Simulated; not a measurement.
# HgAg2I3, a composed functional: a self-consistent calculation at fixed positions

Program: an electronic-structure code (development build), plane waves with its own PAW datasets. The cell is a crystal's, with a point defect. It was generated, and needn't be a real material.

## Input

Lengths are in Å, energies in eV and positions fractional. Keys for the starting density, mixing and convergence are left out.

```yaml
crystal:
  lattice:
    - [6.299868, -0.001806, -0.069324]
    - [-0.001806, 6.363006, 0.19494]
    - [-0.069324, 0.19494, 6.563462]
  atoms:
    - { symbol: Hg, position: [0.98875, 0.000785, 0.994808] }
    - { symbol: Ag, position: [0.010556, 0.51247, 0.497507] }
    - { symbol: Ag, position: [0.518968, 0.006835, 0.493672] }
    - { symbol: I, position: [0.267235, 0.273678, 0.238017] }
    - { symbol: I, position: [0.279001, 0.721974, 0.783356] }
    - { symbol: I, position: [0.717223, 0.733576, 0.222173] }
kpoints:
  mp_grid: { grid: [2, 2, 2], shift: [0, 0, 0] }
magnetization:
  spin_polarized: false
scf:
  occupations: { method: fermi_dirac }
hamiltonian:
  pseudopotentials: { kind: paw }
  xc:
    exchange: pbe
    correlation: pbe
    exx: [{ coeff: 0.165, omega: 0.583 }, { coeff: 0.071 }]
total_charge: -2
basis:
  ecutwfc: 420
```

## Result

The hybrid ran on the mesh above. Its free energy and density were then corrected to a 3×3×3 mesh, by adding the change that a PBE run showed between the two meshes.

- Free energy: -51534.8760 eV per cell, -8589.1460 eV per atom (its zero depends on the PAW datasets)
- Valence electrons: 111
- k-points at the start of the run: 8
- Spin: not polarised

Electrons near each atom are the smooth valence density's integral over a sphere (radii in Å: Hg 1.40, Ag 1.40, I 1.40). The spheres may overlap, only waves up to 11 Å⁻¹ are summed, and the values aren't ionic charges.

| Atom | Electrons |
|---|---|
| Hg 1 | 18.70 |
| Ag 2 | 17.99 |
| Ag 3 | 18.00 |
| I 4 | 15.20 |
| I 5 | 15.18 |
| I 6 | 15.21 |

Long-wave Fourier components of the smooth valence density, as its integral over the cell times exp(-iG·r), in electrons:

| h k l | d, Å | Re | Im |
|---|---|---|---|
| 0 0 1 | 6.553 | -9.73 | -15.3 |
| 0 1 0 | 6.354 | 11.5 | 15.1 |
| 1 0 0 | 6.299 | 10.5 | -12.6 |
| 0 1 1 | 4.706 | 2.35 | 4.71 |
| 1 0 -1 | 4.591 | 2.51 | -3.88 |
| 1 0 1 | 4.493 | 27.2 | 1.56 |
| 1 1 0 | 4.474 | -26.9 | 5.07 |
| 1 -1 0 | 4.473 | -1.22 | 8.83 |
| 0 1 -1 | 4.430 | 27.7 | 2.10 |
| 1 -1 -1 | 3.798 | 46.9 | 35.0 |
| 1 1 1 | 3.743 | 42.4 | 31.9 |
| 1 1 -1 | 3.649 | 42.6 | -39.0 |
| 1 -1 1 | 3.599 | 40.8 | -31.1 |
| 0 0 2 | 3.277 | 9.27 | 1.51 |

This state isn't known to be the ground state.
